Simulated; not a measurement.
# ThB6, PBE: a self-consistent calculation at fixed positions

Program: an electronic-structure code (development build), plane waves with its own PAW datasets. The cell is strained, with displaced atoms. It was generated, and needn't be a real material.

## Input

Lengths are in Å, energies in eV and positions fractional. Keys for the starting density, mixing and convergence are left out.

```yaml
crystal:
  lattice:
    - [3.99563, 0.047981, -0.149088]
    - [0.047981, 4.250786, 0.039952]
    - [-0.149088, 0.039952, 4.158106]
  atoms:
    - { symbol: Th, position: [0.518735, 0.481839, 0.507675] }
    - { symbol: B, position: [0.283182, 0.047808, 0.017556] }
    - { symbol: B, position: [0.999938, 0.260572, 0.997826] }
    - { symbol: B, position: [0.722998, 0.98188, 0.003818] }
    - { symbol: B, position: [0.977739, 0.721298, 0.033471] }
    - { symbol: B, position: [0.984264, 0.996009, 0.278909] }
    - { symbol: B, position: [0.979136, 0.010405, 0.701527] }
kpoints:
  mp_grid: { grid: [5, 4, 4], shift: [0.0, 0.0, 0.0] }
magnetization:
  spin_polarized: false
scf:
  occupations: { method: tetrahedron }
  lower_state_search: "off"
hamiltonian:
  pseudopotentials: { kind: paw }
  xc: pbe
basis:
  ecutwfc: 420
```

## Result

- Free energy: -14168.8566 eV per cell, -2024.1224 eV per atom (its zero depends on the PAW datasets)
- Valence electrons: 30
- k-points at the start of the run: 42
- Spin: not polarised

Electrons near each atom are the smooth valence density's integral over a sphere (radii in Å: Th 1.40, B 1.15). The spheres may overlap, only waves up to 11 Å⁻¹ are summed, and the values aren't ionic charges.

| Atom | Electrons |
|---|---|
| Th 1 | 8.54 |
| B 2 | 3.86 |
| B 3 | 4.09 |
| B 4 | 4.22 |
| B 5 | 3.72 |
| B 6 | 4.13 |
| B 7 | 3.63 |

Long-wave Fourier components of the smooth valence density, as its integral over the cell times exp(-iG·r), in electrons:

| h k l | d, Å | Re | Im |
|---|---|---|---|
| 0 1 0 | 4.249 | 1.24 | -1.28 |
| 0 0 1 | 4.149 | 0.84 | -0.45 |
| 1 0 0 | 3.987 | 1.13 | 1.50 |
| 0 1 1 | 2.999 | 6.05 | -0.28 |
| 1 0 -1 | 2.986 | 5.52 | 0.20 |
| 1 1 0 | 2.943 | 4.83 | 0.32 |
| 0 1 -1 | 2.939 | 4.95 | 0.50 |
| 1 -1 0 | 2.873 | 5.99 | -0.39 |
| 1 0 1 | 2.775 | 4.41 | -0.70 |
| 1 1 -1 | 2.447 | -4.21 | -0.19 |
| 1 -1 -1 | 2.439 | -2.23 | 0.54 |
| 1 1 1 | 2.357 | -3.28 | 0.13 |
| 1 -1 1 | 2.292 | -2.41 | 0.45 |
| 0 2 0 | 2.125 | 2.69 | -0.16 |

This state isn't known to be the ground state.
